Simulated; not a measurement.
# La2Ni8Mn2, a composed functional: a self-consistent calculation at fixed positions

Program: an electronic-structure code (development build), plane waves with its own PAW datasets. The cell is a known structure type with other elements put in, at an estimated volume. It was generated, and needn't be a real material.

## Input

Lengths are in Å, energies in eV and positions fractional. Keys for the starting density, mixing and convergence are left out.

```yaml
crystal:
  lattice:
    - [7.51214535, 0.0, 0.0]
    - [0.0, 3.98189486, 0.0]
    - [0.0, 0.0, 6.85077186]
  atoms:
    - { symbol: La, position: [0.25, 0.0, 0.388] }
    - { symbol: La, position: [0.75, 0.0, 0.612] }
    - { symbol: Ni, position: [0.0, 0.0, 0.0] }
    - { symbol: Ni, position: [0.5, 0.0, 0.0] }
    - { symbol: Ni, position: [0.25, 0.5, 0.022] }
    - { symbol: Ni, position: [0.75, 0.5, 0.978] }
    - { symbol: Mn, position: [0.25, 0.0, 0.813] }
    - { symbol: Mn, position: [0.75, 0.0, 0.187] }
    - { symbol: Ni, position: [0.061, 0.5, 0.708] }
    - { symbol: Ni, position: [0.439, 0.5, 0.708] }
    - { symbol: Ni, position: [0.561, 0.5, 0.292] }
    - { symbol: Ni, position: [0.939, 0.5, 0.292] }
kpoints:
  mp_grid: { grid: [3, 5, 3], shift: [0.5, 0.5, 0.0] }
magnetization:
  spin_polarized: false
scf:
  occupations: { method: fermi_dirac }
  lower_state_search: "off"
hamiltonian:
  pseudopotentials: { kind: paw }
  xc: { exchange: { pbe: 0.3, rpw86: 0.7 }, correlation: pbe }
basis:
  ecutwfc: 420
```

## Result

- Free energy: -67280.8002 eV per cell, -5606.7333 eV per atom (its zero depends on the PAW datasets)
- Energy extrapolated to zero smearing: -67280.4321 eV per cell
- Valence electrons: 196
- k-points at the start of the run: 12
- Spin: not polarised

Electrons near each atom are the smooth valence density's integral over a sphere (radii in Å: La 1.40, Ni 1.38, Mn 1.40). The spheres may overlap, only waves up to 11 Å⁻¹ are summed, and the values aren't ionic charges.

| Atom | Electrons |
|---|---|
| La 1 | 8.22 |
| La 2 | 8.22 |
| Ni 3 | 17.60 |
| Ni 4 | 17.60 |
| Ni 5 | 17.50 |
| Ni 6 | 17.50 |
| Mn 7 | 14.77 |
| Mn 8 | 14.77 |
| Ni 9 | 17.40 |
| Ni 10 | 17.40 |
| Ni 11 | 17.40 |
| Ni 12 | 17.40 |

Long-wave Fourier components of the smooth valence density, as its integral over the cell times exp(-iG·r), in electrons:

| h k l | d, Å | Re | Im |
|---|---|---|---|
| 0 0 1 | 6.851 | 47.0 | 0.00 |
| 1 0 1 | 5.062 | 33.4 | 0.00 |
| 1 0 -1 | 5.062 | -33.4 | 0.00 |
| 0 1 0 | 3.982 | -25.1 | 0.00 |
| 2 0 0 | 3.756 | 8.58 | 0.00 |
| 0 1 1 | 3.443 | 16.6 | 0.00 |
| 0 1 -1 | 3.443 | 16.6 | 0.00 |
| 0 0 2 | 3.425 | -7.34 | 0.00 |
| 2 0 1 | 3.293 | -11.8 | 0.00 |
| 2 0 -1 | 3.293 | -11.8 | 0.00 |
| 1 1 1 | 3.130 | -2.10 | 0.00 |
| 1 1 -1 | 3.130 | 2.10 | 0.00 |
| 1 -1 1 | 3.130 | -2.10 | 0.00 |
| 1 -1 -1 | 3.130 | 2.10 | 0.00 |

This state isn't known to be the ground state.
